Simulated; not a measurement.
# Au2Cr2S4, PBE: a self-consistent calculation at fixed positions

Program: an electronic-structure code (development build), plane waves with its own PAW datasets. The cell is strained, with displaced atoms. It was generated, and needn't be a real material.

## Input

Lengths are in Å, energies in eV and positions fractional. Keys for the starting density, mixing and convergence are left out.

```yaml
crystal:
  lattice:
    - [5.199512, 3.050635, 0.09436]
    - [-1.670671, 2.942381, 0.017097]
    - [1.812538, 1.103258, 7.145937]
  atoms:
    - { symbol: Au, position: [0.16252, 0.010776, 0.514326] }
    - { symbol: Au, position: [0.668086, 0.52397, 0.488308] }
    - { symbol: Cr, position: [0.177345, 0.491203, 0.01847] }
    - { symbol: Cr, position: [0.685531, 0.993082, 0.010015] }
    - { symbol: S, position: [0.072229, 0.995586, 0.815934] }
    - { symbol: S, position: [0.552969, 0.464202, 0.832649] }
    - { symbol: S, position: [0.255171, 0.028919, 0.183063] }
    - { symbol: S, position: [0.755003, 0.518362, 0.194488] }
kpoints:
  mp_grid: { grid: [3, 5, 3], shift: [0.5, 0.5, 0.0] }
magnetization:
  spin_polarized: false
scf:
  occupations: { method: fermi_dirac }
  lower_state_search: "off"
hamiltonian:
  pseudopotentials: { kind: paw }
  xc: pbe
basis:
  ecutwfc: 420
```

## Result

- Free energy: -36663.7993 eV per cell, -4582.9749 eV per atom (its zero depends on the PAW datasets)
- Energy extrapolated to zero smearing: -36663.6290 eV per cell
- Valence electrons: 90
- k-points at the start of the run: 23
- Spin: not polarised

Electrons near each atom are the smooth valence density's integral over a sphere (radii in Å: Au 1.40, Cr 1.40, S 1.32). The spheres may overlap, only waves up to 11 Å⁻¹ are summed, and the values aren't ionic charges.

| Atom | Electrons |
|---|---|
| Au 1 | 17.99 |
| Au 2 | 18.00 |
| Cr 3 | 13.80 |
| Cr 4 | 13.62 |
| S 5 | 5.64 |
| S 6 | 5.47 |
| S 7 | 5.63 |
| S 8 | 5.83 |

Long-wave Fourier components of the smooth valence density, as its integral over the cell times exp(-iG·r), in electrons:

| h k l | d, Å | Re | Im |
|---|---|---|---|
| 0 0 1 | 7.112 | -0.38 | -2.35 |
| 1 0 0 | 5.752 | 0.85 | 0.02 |
| 1 0 1 | 5.318 | 1.93 | 0.67 |
| 1 0 -1 | 3.933 | -2.38 | -1.21 |
| 0 0 2 | 3.556 | 38.0 | -3.39 |
| 1 0 2 | 3.535 | -4.60 | -2.48 |
| 0 1 0 | 3.383 | 0.15 | 0.11 |
| 0 1 1 | 3.067 | 0.36 | 1.28 |
| 0 1 -1 | 3.044 | -0.57 | -4.17 |
| 2 0 1 | 2.996 | 1.20 | 13.7 |
| 1 1 0 | 2.930 | 4.66 | -10.5 |
| 1 -1 0 | 2.902 | 11.5 | -8.34 |
| 1 1 1 | 2.877 | -17.5 | 40.0 |
| 2 0 0 | 2.876 | -24.2 | -36.4 |

This state isn't known to be the ground state.
